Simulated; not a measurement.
# RuNb, r2SCANh: a self-consistent calculation at fixed positions

Program: an electronic-structure code (development build), plane waves with its own PAW datasets. The cell is a known structure type with other elements put in, then strained and with its atoms displaced. It was generated, and needn't be a real material.

## Input

Lengths are in Å, energies in eV and positions fractional. Keys for the starting density, mixing and convergence are left out.

```yaml
crystal:
  lattice:
    - [3.110015, 0.001508, -0.007469]
    - [0.001508, 3.109069, 0.006918]
    - [-0.007469, 0.006918, 3.122793]
  atoms:
    - { symbol: Ru, position: [0.993329, 0.028249, 0.990287] }
    - { symbol: Nb, position: [0.507939, 0.521539, 0.539553] }
kpoints:
  mp_grid: { grid: [4, 4, 4], shift: [0, 0, 0] }
magnetization:
  spin_polarized: false
scf:
  occupations: { method: fermi_dirac, width: 0.098 }
hamiltonian:
  pseudopotentials: { kind: paw }
  xc: r2scanh
basis:
  ecutwfc: 500
```

## Result

The hybrid ran on the mesh above. Its free energy and density were then corrected to a 6×6×6 mesh, by adding the change that an r2SCAN run showed between the two meshes.

- Free energy: -10453.6110 eV per cell, -5226.8055 eV per atom (its zero depends on the PAW datasets)
- Valence electrons: 29
- k-points at the start of the run: 36
- Spin: not polarised

Electrons near each atom are the smooth valence density's integral over a sphere (radii in Å: Ru 1.40, Nb 1.40). The spheres may overlap, only waves up to 11 Å⁻¹ are summed, and the values aren't ionic charges.

| Atom | Electrons |
|---|---|
| Ru 1 | 15.51 |
| Nb 2 | 11.59 |

Long-wave Fourier components of the smooth valence density, as its integral over the cell times exp(-iG·r), in electrons:

| h k l | d, Å | Re | Im |
|---|---|---|---|
| 0 0 1 | 3.123 | 3.17 | 2.40 |
| 1 0 0 | 3.110 | 2.96 | 0.79 |
| 0 1 0 | 3.109 | 2.87 | -0.82 |
| 1 0 -1 | 2.209 | 11.0 | 0.73 |
| 0 1 1 | 2.208 | 10.7 | -2.42 |
| 1 1 0 | 2.200 | 10.9 | -1.70 |
| 0 1 -1 | 2.198 | 10.8 | -1.08 |
| 1 0 1 | 2.198 | 10.8 | -0.59 |
| 1 -1 0 | 2.198 | 10.8 | 1.82 |
| 1 -1 -1 | 1.803 | 1.85 | -0.22 |
| 1 1 -1 | 1.799 | 1.66 | -1.09 |
| 1 1 1 | 1.798 | 2.00 | 0.88 |
| 1 -1 1 | 1.792 | 1.59 | 1.75 |
| 0 0 2 | 1.561 | 5.16 | -0.55 |

This state isn't known to be the ground state.
